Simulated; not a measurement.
# SeF2Yb2, PBE: a self-consistent calculation at fixed positions

Program: an electronic-structure code (development build), plane waves with its own PAW datasets. The cell is a slab in vacuum. It was generated, and needn't be a real material.

## Input

Lengths are in Å, energies in eV and positions fractional. Keys for the starting density, mixing and convergence are left out.

```yaml
crystal:
  lattice:
    - [6.775218, 0.0, 0.0]
    - [0.000578, -3.797127, 0.0]
    - [0.0, 0.0, 11.269698]
  atoms:
    - { symbol: Se, position: [0.998167, 0.414723, 0.24733] }
    - { symbol: F, position: [0.606034, 0.436799, 0.06284] }
    - { symbol: F, position: [0.387626, 0.935537, 0.145139] }
    - { symbol: Yb, position: [0.295557, 0.444951, 0.043184] }
    - { symbol: Yb, position: [0.72281, 0.933782, 0.143373] }
kpoints:
  mp_grid: { grid: [3, 5, 1], shift: [0.5, 0.0, 0.0] }
magnetization:
  spin_polarized: false
scf:
  occupations: { method: fermi_dirac }
  lower_state_search: "off"
hamiltonian:
  pseudopotentials: { kind: paw }
  xc: pbe
basis:
  ecutwfc: 420
```

## Result

- Free energy: -34681.8345 eV per cell, -6936.3669 eV per atom (its zero depends on the PAW datasets)
- Energy extrapolated to zero smearing: -34681.7090 eV per cell
- Valence electrons: 78
- k-points at the start of the run: 8
- Spin: not polarised

Electrons near each atom are the smooth valence density's integral over a sphere (radii in Å: Se 1.40, F 0.96, Yb 1.40). The spheres may overlap, only waves up to 11 Å⁻¹ are summed, and the values aren't ionic charges.

| Atom | Electrons |
|---|---|
| Se 1 | 14.93 |
| F 2 | 6.78 |
| F 3 | 6.73 |
| Yb 4 | 22.11 |
| Yb 5 | 22.07 |

Long-wave Fourier components of the smooth valence density, as its integral over the cell times exp(-iG·r), in electrons:

| h k l | d, Å | Re | Im |
|---|---|---|---|
| 0 0 1 | 11.270 | 47.3 | -48.1 |
| 1 0 0 | 6.775 | -5.20 | 0.48 |
| 1 0 1 | 5.807 | -6.43 | -9.56 |
| 1 0 -1 | 5.807 | -24.7 | -1.28 |
| 0 0 2 | 5.635 | 1.80 | -42.9 |
| 1 0 2 | 4.332 | -11.7 | -3.04 |
| 1 0 -2 | 4.332 | -27.4 | -30.4 |
| 0 1 0 | 3.797 | -11.3 | -5.16 |
| 0 0 3 | 3.757 | -8.13 | -17.0 |
| 0 1 1 | 3.598 | -9.25 | -2.32 |
| 0 1 -1 | 3.598 | -6.90 | -2.08 |
| 2 0 0 | 3.388 | -17.3 | 4.12 |
| 1 1 0 | 3.313 | -17.5 | 18.9 |
| 1 -1 0 | 3.312 | 1.68 | 29.8 |

This state isn't known to be the ground state.
